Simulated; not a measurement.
# Nb2Ru4, a composed functional: a self-consistent calculation at fixed positions

Program: an electronic-structure code (development build), plane waves with its own PAW datasets. The cell is a known structure type with other elements put in, then strained and with its atoms displaced. It was generated, and needn't be a real material.

## Input

Lengths are in Å, energies in eV and positions fractional. Keys for the starting density, mixing and convergence are left out.

```yaml
crystal:
  lattice:
    - [-0.076078, 3.586486, 3.571717]
    - [3.470254, 0.074114, 3.421525]
    - [3.675252, 3.641291, -0.130883]
  atoms:
    - { symbol: Nb, position: [0.059124, 0.943746, 0.012443] }
    - { symbol: Nb, position: [0.221411, 0.262392, 0.265516] }
    - { symbol: Ru, position: [0.584955, 0.684326, 0.613554] }
    - { symbol: Ru, position: [0.091476, 0.64688, 0.608211] }
    - { symbol: Ru, position: [0.636874, 0.676249, 0.135467] }
    - { symbol: Ru, position: [0.611639, 0.174493, 0.615197] }
kpoints:
  mp_grid: { grid: [4, 5, 4], shift: [0.0, 0.5, 0.5] }
magnetization:
  spin_polarized: false
scf:
  occupations: { method: fermi_dirac, width: 0.0401 }
  lower_state_search: "off"
hamiltonian:
  pseudopotentials: { kind: paw }
  xc: { exchange: { pbe: 0.51, slater: 0.49 }, correlation: lda }
basis:
  ecutwfc: 420
```

## Result

- Free energy: -32420.8771 eV per cell, -5403.4795 eV per atom (its zero depends on the PAW datasets)
- Energy extrapolated to zero smearing: -32420.8604 eV per cell
- Valence electrons: 90
- k-points at the start of the run: 40
- Spin: not polarised

Electrons near each atom are the smooth valence density's integral over a sphere (radii in Å: Nb 1.40, Ru 1.40). The spheres may overlap, only waves up to 11 Å⁻¹ are summed, and the values aren't ionic charges.

| Atom | Electrons |
|---|---|
| Nb 1 | 11.43 |
| Nb 2 | 11.39 |
| Ru 3 | 15.74 |
| Ru 4 | 15.59 |
| Ru 5 | 15.63 |
| Ru 6 | 15.65 |

Long-wave Fourier components of the smooth valence density, as its integral over the cell times exp(-iG·r), in electrons:

| h k l | d, Å | Re | Im |
|---|---|---|---|
| 0 0 1 | 4.285 | -11.7 | 4.78 |
| 1 0 0 | 4.200 | -7.44 | 4.41 |
| 1 1 1 | 4.082 | -10.3 | -4.53 |
| 0 1 0 | 3.971 | -4.25 | 14.8 |
| 0 1 1 | 3.601 | 3.14 | 3.00 |
| 1 0 1 | 3.575 | 2.46 | -4.13 |
| 1 1 0 | 3.554 | -3.89 | -0.33 |
| 1 0 -1 | 2.635 | 10.9 | 0.82 |
| 1 1 2 | 2.584 | 11.9 | 4.02 |
| 2 1 1 | 2.530 | 9.80 | -11.0 |
| 0 1 -1 | 2.511 | 9.97 | 1.99 |
| 1 -1 0 | 2.492 | 8.37 | -1.44 |
| 1 2 1 | 2.436 | 9.27 | 2.58 |
| 0 1 2 | 2.237 | 16.9 | 12.5 |

This state isn't known to be the ground state.
